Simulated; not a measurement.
# Pt2In2, PBE0 with spin-orbit coupling: a self-consistent calculation at fixed positions

Program: an electronic-structure code (development build), plane waves with its own PAW datasets. The cell is a known structure type with other elements put in, at an estimated volume. It was generated, and needn't be a real material.

## Input

Lengths are in Å, energies in eV and positions fractional. Keys for the starting density, mixing and convergence are left out.

```yaml
crystal:
  lattice:
    - [2.076067, 3.595851, 0.0]
    - [-2.076067, 3.595851, 0.0]
    - [0.0, 0.0, 5.508551]
  atoms:
    - { symbol: Pt, position: [0.0, 0.0, 0.0] }
    - { symbol: Pt, position: [0.0, 0.0, 0.5] }
    - { symbol: In, position: [0.3333, 0.3334, 0.25] }
    - { symbol: In, position: [0.6666, 0.6667, 0.75] }
kpoints:
  mp_grid: { grid: [3, 3, 2], shift: [0, 0, 0] }
magnetization:
  noncollinear: true
  spin_orbit: true
scf:
  occupations: { method: fermi_dirac }
hamiltonian:
  pseudopotentials: { kind: paw_fr }
  xc: pbe0
basis:
  ecutwfc: 420
```

## Result

The hybrid ran on the mesh above. Its free energy and density were then corrected to a 5×5×3 mesh, by adding the change that a PBE run showed between the two meshes.

- Free energy: -36268.6258 eV per cell, -9067.1565 eV per atom (its zero depends on the PAW datasets)
- Valence electrons: 62
- k-points at the start of the run: 8
- Spin: spinor wavefunctions, with every site's spin moment under 0.01 μB

Electrons near each atom are the smooth valence density's integral over a sphere (radii in Å: Pt 1.40, In 1.40). The spheres may overlap, only waves up to 11 Å⁻¹ are summed, and the values aren't ionic charges.

| Atom | Electrons |
|---|---|
| Pt 1 | 17.09 |
| Pt 2 | 17.09 |
| In 3 | 11.51 |
| In 4 | 11.51 |

Long-wave Fourier components of the smooth valence density, as the integral over the cell of the density times exp(-iG·r), in electrons:

| h k l | d, Å | Re | Im |
|---|---|---|---|
| 1 0 0 | 3.596 | 16.5 | 0.00 |
| 0 1 0 | 3.596 | 16.5 | 0.00 |
| 1 1 0 | 3.596 | 16.5 | 0.00 |
| 1 0 1 | 3.011 | -13.0 | 0.00 |
| 1 0 -1 | 3.011 | 13.0 | 0.00 |
| 0 1 1 | 3.011 | -13.0 | 0.00 |
| 0 1 -1 | 3.011 | 13.0 | 0.00 |
| 1 1 1 | 3.011 | 13.0 | 0.00 |
| 1 1 -1 | 3.011 | -13.0 | 0.00 |
| 0 0 2 | 2.754 | 5.95 | 0.00 |
| 1 0 2 | 2.187 | 20.2 | 0.00 |
| 1 0 -2 | 2.187 | 20.2 | 0.00 |
| 0 1 2 | 2.187 | 20.2 | 0.00 |
| 0 1 -2 | 2.187 | 20.2 | 0.00 |

This state isn't known to be the ground state.
